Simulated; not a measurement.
# CuO2Ca2Cl2, r2SCAN: a self-consistent calculation at fixed positions

Program: an electronic-structure code (development build), plane waves with its own PAW datasets. The cell is strained, with displaced atoms. It was generated, and needn't be a real material.

## Input

Lengths are in Å, energies in eV and positions fractional. Keys for the starting density, mixing and convergence are left out.

```yaml
crystal:
  lattice:
    - [0.012923, 3.764249, -0.00033]
    - [3.807002, 0.012923, -0.007025]
    - [1.923568, 1.889225, -7.351967]
  atoms:
    - { symbol: Cu, position: [0.928988, 0.983709, 0.006574] }
    - { symbol: O, position: [0.506023, 0.013763, 0.026128] }
    - { symbol: O, position: [0.940188, 0.522867, 0.00355] }
    - { symbol: Ca, position: [0.359513, 0.364801, 0.22075] }
    - { symbol: Ca, position: [0.582541, 0.546676, 0.788709] }
    - { symbol: Cl, position: [0.147516, 0.161469, 0.626771] }
    - { symbol: Cl, position: [0.870702, 0.819782, 0.37157] }
kpoints:
  mp_grid: { grid: [5, 5, 3], shift: [0.5, 0.0, 0.0] }
magnetization:
  spin_polarized: false
scf:
  occupations: { method: fermi_dirac }
  lower_state_search: "off"
hamiltonian:
  pseudopotentials: { kind: paw }
  xc: r2scan
basis:
  ecutwfc: 500
```

## Result

- Free energy: -13587.7433 eV per cell, -1941.1062 eV per atom (its zero depends on the PAW datasets)
- Energy extrapolated to zero smearing: -13587.7256 eV per cell
- Valence electrons: 65
- k-points at the start of the run: 38
- Spin: not polarised

Electrons near each atom are the smooth valence density's integral over a sphere (radii in Å: Cu 1.40, O 0.95, Ca 1.40, Cl 1.28). The spheres may overlap, only waves up to 11 Å⁻¹ are summed, and the values aren't ionic charges.

| Atom | Electrons |
|---|---|
| Cu 1 | 20.42 |
| O 2 | 5.96 |
| O 3 | 5.78 |
| Ca 4 | 8.59 |
| Ca 5 | 8.47 |
| Cl 6 | 6.30 |
| Cl 7 | 6.33 |

Long-wave Fourier components of the smooth valence density, as the integral over the cell of the density times exp(-iG·r), in electrons:

| h k l | d, Å | Re | Im |
|---|---|---|---|
| 0 0 1 | 7.348 | 24.5 | -2.01 |
| 0 1 1 | 3.689 | 9.29 | -1.60 |
| 0 1 0 | 3.682 | 9.33 | -0.90 |
| 0 0 2 | 3.674 | 13.3 | -2.44 |
| 1 0 1 | 3.647 | 4.83 | 7.31 |
| 1 0 0 | 3.646 | 9.74 | 6.61 |
| 0 1 2 | 3.011 | 13.7 | 0.20 |
| 0 1 -1 | 3.001 | 11.2 | 3.77 |
| 1 0 2 | 2.985 | 12.7 | 9.16 |
| 1 0 -1 | 2.985 | 10.5 | 9.45 |
| 1 1 1 | 2.686 | 18.6 | 11.3 |
| 1 -1 0 | 2.668 | 20.8 | 0.69 |
| 1 1 2 | 2.525 | 0.65 | 7.42 |
| 1 1 0 | 2.520 | 4.14 | 7.78 |

This state isn't known to be the ground state.
